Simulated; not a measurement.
# Si2La, PBE: a self-consistent calculation at fixed positions

Program: an electronic-structure code (development build), plane waves with its own PAW datasets. The cell is a known structure type with other elements put in, then strained and with its atoms displaced. It was generated, and needn't be a real material.

## Input

Lengths are in Å, energies in eV and positions fractional. Keys for the starting density, mixing and convergence are left out.

```yaml
crystal:
  lattice:
    - [1.947345, 3.444322, 0.025872]
    - [-2.061514, 3.510238, 0.074742]
    - [-0.052597, 0.062519, 4.244887]
  atoms:
    - { symbol: Si, position: [0.337589, 0.316662, 0.51521] }
    - { symbol: Si, position: [0.640604, 0.69972, 0.498144] }
    - { symbol: La, position: [0.022742, 0.977834, 0.995964] }
kpoints:
  mp_grid: { grid: [5, 5, 4], shift: [0.5, 0.0, 0.0] }
magnetization:
  spin_polarized: false
scf:
  occupations: { method: fermi_dirac }
  lower_state_search: "off"
hamiltonian:
  pseudopotentials: { kind: paw }
  xc: pbe
basis:
  ecutwfc: 420
```

## Result

- Free energy: -7523.2790 eV per cell, -2507.7597 eV per atom (its zero depends on the PAW datasets)
- Energy extrapolated to zero smearing: -7523.2479 eV per cell
- Valence electrons: 19
- k-points at the start of the run: 51
- Spin: not polarised

Electrons near each atom are the smooth valence density's integral over a sphere (radii in Å: Si 1.40, La 1.40). The spheres may overlap, only waves up to 11 Å⁻¹ are summed, and the values aren't ionic charges.

| Atom | Electrons |
|---|---|
| Si 1 | 3.73 |
| Si 2 | 3.74 |
| La 3 | 8.36 |

Long-wave Fourier components of the smooth valence density, as its integral over the cell times exp(-iG·r), in electrons:

| h k l | d, Å | Re | Im |
|---|---|---|---|
| 0 0 1 | 4.243 | 2.13 | 0.35 |
| 0 1 0 | 3.521 | 3.97 | 0.79 |
| 1 1 0 | 3.475 | 3.28 | -0.05 |
| 1 0 0 | 3.423 | 3.08 | -0.84 |
| 0 1 1 | 2.758 | 4.01 | 0.50 |
| 1 1 1 | 2.727 | 4.14 | 0.05 |
| 1 0 -1 | 2.672 | 3.93 | -0.44 |
| 0 1 -1 | 2.663 | 3.52 | 0.35 |
| 1 0 1 | 2.656 | 4.04 | -0.34 |
| 1 1 -1 | 2.651 | 3.98 | -0.03 |
| 0 0 2 | 2.121 | 1.90 | 0.06 |
| 1 2 0 | 2.034 | 1.60 | 0.20 |
| 1 -1 0 | 2.003 | 1.39 | -0.38 |
| 2 1 0 | 1.978 | 1.33 | -0.19 |

This state isn't known to be the ground state.
